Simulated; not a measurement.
# BaSnAg2Se4, a composed functional: a self-consistent calculation at fixed positions

Program: an electronic-structure code (development build), plane waves with its own PAW datasets. The cell is disordered. It was generated, and needn't be a real material.

## Input

Lengths are in Å, energies in eV and positions fractional. Keys for the starting density, mixing and convergence are left out.

```yaml
crystal:
  lattice:
    - [7.116989, -0.467521, 0.759848]
    - [-0.534042, 5.288965, 0.985195]
    - [-0.80018, 0.565322, 6.497396]
  atoms:
    - { symbol: Ba, position: [0.588884, 0.187309, 0.382087] }
    - { symbol: Sn, position: [0.905377, 0.780231, 0.214846] }
    - { symbol: Ag, position: [0.959815, 0.19368, 0.776712] }
    - { symbol: Ag, position: [0.107047, 0.295638, 0.281598] }
    - { symbol: Se, position: [0.193173, 0.764685, 0.904725] }
    - { symbol: Se, position: [0.57808, 0.928497, 0.954483] }
    - { symbol: Se, position: [0.823318, 0.700119, 0.669706] }
    - { symbol: Se, position: [0.326646, 0.524594, 0.618244] }
kpoints:
  mp_grid: { grid: [3, 4, 3], shift: [0.5, 0.5, 0.0] }
magnetization:
  spin_polarized: false
scf:
  occupations: { method: fermi_dirac }
  lower_state_search: "off"
hamiltonian:
  pseudopotentials: { kind: paw }
  xc: { exchange: slater, correlation: lyp }
basis:
  ecutwfc: 420
```

## Result

- Free energy: -47712.6178 eV per cell, -5964.0772 eV per atom (its zero depends on the PAW datasets)
- Energy extrapolated to zero smearing: -47712.5085 eV per cell
- Valence electrons: 126
- k-points at the start of the run: 18
- Spin: not polarised

Electrons near each atom are the smooth valence density's integral over a sphere (radii in Å: Ba 1.40, Sn 1.40, Ag 1.40, Se 1.40). The spheres may overlap, only waves up to 11 Å⁻¹ are summed, and the values aren't ionic charges.

| Atom | Electrons |
|---|---|
| Ba 1 | 7.27 |
| Sn 2 | 12.09 |
| Ag 3 | 17.84 |
| Ag 4 | 17.85 |
| Se 5 | 14.66 |
| Se 6 | 14.76 |
| Se 7 | 14.73 |
| Se 8 | 14.70 |

Long-wave Fourier components of the smooth valence density, as its integral over the cell times exp(-iG·r), in electrons:

| h k l | d, Å | Re | Im |
|---|---|---|---|
| 1 0 0 | 7.098 | 26.1 | -2.18 |
| 0 0 1 | 6.314 | 4.78 | 18.1 |
| 0 1 0 | 5.143 | 1.41 | 9.05 |
| 1 0 1 | 4.762 | -2.69 | -1.82 |
| 1 0 -1 | 4.675 | 2.70 | 2.41 |
| 0 1 1 | 4.669 | 9.67 | 13.5 |
| 1 -1 0 | 4.478 | 4.28 | 27.4 |
| 1 -1 -1 | 4.125 | -10.1 | 6.97 |
| 1 1 0 | 3.909 | -12.1 | 9.03 |
| 1 1 1 | 3.709 | 5.65 | 13.4 |
| 2 0 0 | 3.549 | 4.39 | -0.77 |
| 0 1 -1 | 3.538 | 35.7 | 14.9 |
| 1 -1 1 | 3.312 | -27.4 | -4.58 |
| 0 0 2 | 3.157 | -23.1 | 5.19 |

This state isn't known to be the ground state.
